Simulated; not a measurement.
# Mn2Rh4Sn2, r2SCAN: a self-consistent calculation at fixed positions

Program: an electronic-structure code (development build), plane waves with its own PAW datasets. The cell is a slab in vacuum. It was generated, and needn't be a real material.

## Input

Lengths are in Å, energies in eV and positions fractional. Keys for the starting density, mixing and convergence are left out.

```yaml
crystal:
  lattice:
    - [4.440796, 0.0, 0.0]
    - [-2.256614, 3.982154, 0.0]
    - [0.0, 0.0, 17.423115]
  atoms:
    - { symbol: Mn, position: [0.27238, 0.679351, 0.181872] }
    - { symbol: Mn, position: [0.630916, 0.382193, 0.405667] }
    - { symbol: Rh, position: [0.269886, 0.704383, 0.033604] }
    - { symbol: Rh, position: [0.61738, 0.400224, 0.23904] }
    - { symbol: Rh, position: [0.987866, 0.065754, 0.131529] }
    - { symbol: Rh, position: [0.219408, 0.717218, 0.357051] }
    - { symbol: Sn, position: [0.628495, 0.423489, 0.073486] }
    - { symbol: Sn, position: [0.956537, 0.041018, 0.285246] }
kpoints:
  mp_grid: { grid: [5, 5, 1], shift: [0.5, 0.5, 0.0] }
magnetization:
  spin_polarized: false
scf:
  occupations: { method: gaussian, width: 0.0181 }
  lower_state_search: "off"
hamiltonian:
  pseudopotentials: { kind: paw }
  xc: r2scan
basis:
  ecutwfc: 500
```

## Result

- Free energy: -45538.6171 eV per cell, -5692.3271 eV per atom (its zero depends on the PAW datasets)
- Energy extrapolated to zero smearing: -45538.6165 eV per cell
- Valence electrons: 126
- k-points at the start of the run: 13
- Spin: not polarised

Electrons near each atom are the smooth valence density's integral over a sphere (radii in Å: Mn 1.40, Rh 1.40, Sn 1.40). The spheres may overlap, only waves up to 11 Å⁻¹ are summed, and the values aren't ionic charges.

| Atom | Electrons |
|---|---|
| Mn 1 | 14.30 |
| Mn 2 | 13.98 |
| Rh 3 | 16.15 |
| Rh 4 | 16.22 |
| Rh 5 | 16.21 |
| Rh 6 | 16.09 |
| Sn 7 | 12.37 |
| Sn 8 | 12.33 |

Long-wave Fourier components of the smooth valence density, as its integral over the cell times exp(-iG·r), in electrons:

| h k l | d, Å | Re | Im |
|---|---|---|---|
| 0 0 1 | 17.423 | 21.6 | -86.9 |
| 0 0 2 | 8.712 | -14.0 | -11.5 |
| 0 0 3 | 5.808 | 10.0 | -21.5 |
| 0 0 4 | 4.356 | -10.5 | -7.56 |
| 0 1 0 | 3.982 | -18.0 | 7.94 |
| 1 -1 0 | 3.894 | -9.15 | -10.9 |
| 0 1 1 | 3.882 | 2.40 | 16.2 |
| 0 1 -1 | 3.882 | -1.51 | -1.09 |
| 1 0 0 | 3.864 | -2.70 | -9.00 |
| 1 -1 1 | 3.800 | -5.95 | 11.9 |
| 1 -1 -1 | 3.800 | 7.65 | 9.86 |
| 1 0 1 | 3.772 | -0.60 | -11.1 |
| 1 0 -1 | 3.772 | 5.97 | -7.75 |
| 0 1 2 | 3.622 | -6.89 | 1.09 |

This state isn't known to be the ground state.
